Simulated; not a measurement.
# Li2AgSn, PBE0: a self-consistent calculation at fixed positions

Program: an electronic-structure code (development build), plane waves with its own PAW datasets. The cell is strained, with displaced atoms. It was generated, and needn't be a real material.

## Input

Lengths are in Å, energies in eV and positions fractional. Keys for the starting density, mixing and convergence are left out.

```yaml
crystal:
  lattice:
    - [0.000173, 3.282209, 3.27633]
    - [3.273629, 0.005707, 3.270795]
    - [3.276528, 3.279573, 0.002808]
  atoms:
    - { symbol: Li, position: [0.513133, 0.477047, 0.502026] }
    - { symbol: Ag, position: [0.773857, 0.757105, 0.738003] }
    - { symbol: Li, position: [0.277442, 0.290544, 0.207078] }
    - { symbol: Sn, position: [0.992104, 0.01944, 0.993573] }
kpoints:
  mp_grid: { grid: [3, 3, 3], shift: [0, 0, 0] }
magnetization:
  spin_polarized: false
scf:
  occupations: { method: fermi_dirac }
hamiltonian:
  pseudopotentials: { kind: paw }
  xc: pbe0
basis:
  ecutwfc: 420
```

## Result

The hybrid ran on the mesh above. Its free energy and density were then corrected to a 5×5×5 mesh, by adding the change that a PBE run showed between the two meshes.

- Free energy: -14031.7808 eV per cell, -3507.9452 eV per atom (its zero depends on the PAW datasets)
- Valence electrons: 39
- k-points at the start of the run: 14
- Spin: not polarised

Electrons near each atom are the smooth valence density's integral over a sphere (radii in Å: Li 1.40, Ag 1.40, Sn 1.40). The spheres may overlap, only waves up to 11 Å⁻¹ are summed, and the values aren't ionic charges.

| Atom | Electrons |
|---|---|
| Li 1 | 2.67 |
| Ag 2 | 18.15 |
| Li 3 | 2.75 |
| Sn 4 | 12.30 |

Long-wave Fourier components of the smooth valence density, as the integral over the cell of the density times exp(-iG·r), in electrons:

| h k l | d, Å | Re | Im |
|---|---|---|---|
| 1 1 1 | 3.785 | 6.22 | -12.8 |
| 1 0 0 | 3.785 | 9.44 | 13.0 |
| 0 0 1 | 3.781 | 7.09 | 12.9 |
| 0 1 0 | 3.776 | 7.66 | 11.0 |
| 1 0 1 | 3.278 | -4.66 | 1.40 |
| 0 1 1 | 3.275 | -4.70 | -0.90 |
| 1 1 0 | 3.272 | -4.25 | 2.90 |
| 2 1 1 | 2.319 | 19.0 | -3.12 |
| 1 1 2 | 2.318 | 19.4 | -0.14 |
| 1 -1 0 | 2.316 | 19.1 | -0.22 |
| 1 0 -1 | 2.316 | 19.0 | -2.97 |
| 1 2 1 | 2.314 | 19.0 | -2.91 |
| 0 1 -1 | 2.313 | 19.0 | -2.75 |
| 2 1 2 | 1.978 | 5.11 | 6.93 |

This state isn't known to be the ground state.
